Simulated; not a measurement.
# Ta2As2SSe, a composed functional: a self-consistent calculation at fixed positions

Program: an electronic-structure code (development build), plane waves with its own PAW datasets. The cell is a crystal's, with a point defect. It was generated, and needn't be a real material.

## Input

Lengths are in Å, energies in eV and positions fractional. Keys for the starting density, mixing and convergence are left out.

```yaml
crystal:
  lattice:
    - [0.002059, -0.004392, 4.897958]
    - [3.561829, -0.007021, 0.001498]
    - [1.767754, 6.172223, -2.453751]
  atoms:
    - { symbol: Ta, position: [0.672721, 0.841686, 0.261992] }
    - { symbol: Ta, position: [0.362959, 0.137511, 0.746827] }
    - { symbol: As, position: [0.250507, 0.50551, 0.007957] }
    - { symbol: As, position: [0.730968, 0.485402, 0.996406] }
    - { symbol: S, position: [0.235549, 0.861938, 0.405398] }
    - { symbol: Se, position: [0.786484, 0.162496, 0.596618] }
kpoints:
  mp_grid: { grid: [4, 5, 3], shift: [0.0, 0.0, 0.5] }
magnetization:
  spin_polarized: false
scf:
  occupations: { method: cold, width: 0.1464 }
  lower_state_search: "off"
hamiltonian:
  pseudopotentials: { kind: paw }
  xc: { exchange: { slater: 0.54, pbe: 0.46 }, correlation: pbe }
basis:
  ecutwfc: 420
```

## Result

- Free energy: -35367.5134 eV per cell, -5894.5856 eV per atom (its zero depends on the PAW datasets)
- Energy extrapolated to zero smearing: -35367.5130 eV per cell
- Valence electrons: 78
- k-points at the start of the run: 31
- Spin: not polarised

Electrons near each atom are the smooth valence density's integral over a sphere (radii in Å: Ta 1.40, As 1.40, S 1.32, Se 1.40). The spheres may overlap, only waves up to 11 Å⁻¹ are summed, and the values aren't ionic charges.

| Atom | Electrons |
|---|---|
| Ta 1 | 11.18 |
| Ta 2 | 11.24 |
| As 3 | 14.39 |
| As 4 | 14.57 |
| S 5 | 5.34 |
| Se 6 | 15.20 |

Long-wave Fourier components of the smooth valence density, as its integral over the cell times exp(-iG·r), in electrons:

| h k l | d, Å | Re | Im |
|---|---|---|---|
| 0 0 1 | 6.173 | 9.93 | 5.12 |
| 1 0 -1 | 4.556 | -8.64 | -7.46 |
| 1 0 0 | 4.550 | -8.61 | 9.86 |
| 0 1 0 | 3.426 | -4.59 | -7.64 |
| 0 1 1 | 3.419 | -9.74 | 8.72 |
| 1 0 -2 | 3.154 | -2.98 | 4.48 |
| 1 0 1 | 3.148 | -0.57 | -7.07 |
| 0 0 2 | 3.087 | 11.9 | -7.64 |
| 1 1 0 | 2.882 | 2.09 | 2.72 |
| 1 -1 -1 | 2.880 | 0.23 | 0.42 |
| 0 1 -1 | 2.699 | -39.2 | 1.79 |
| 0 1 2 | 2.688 | -33.0 | -6.15 |
| 1 1 -1 | 2.616 | -5.01 | -5.89 |
| 1 -1 0 | 2.612 | -4.91 | 4.89 |

This state isn't known to be the ground state.
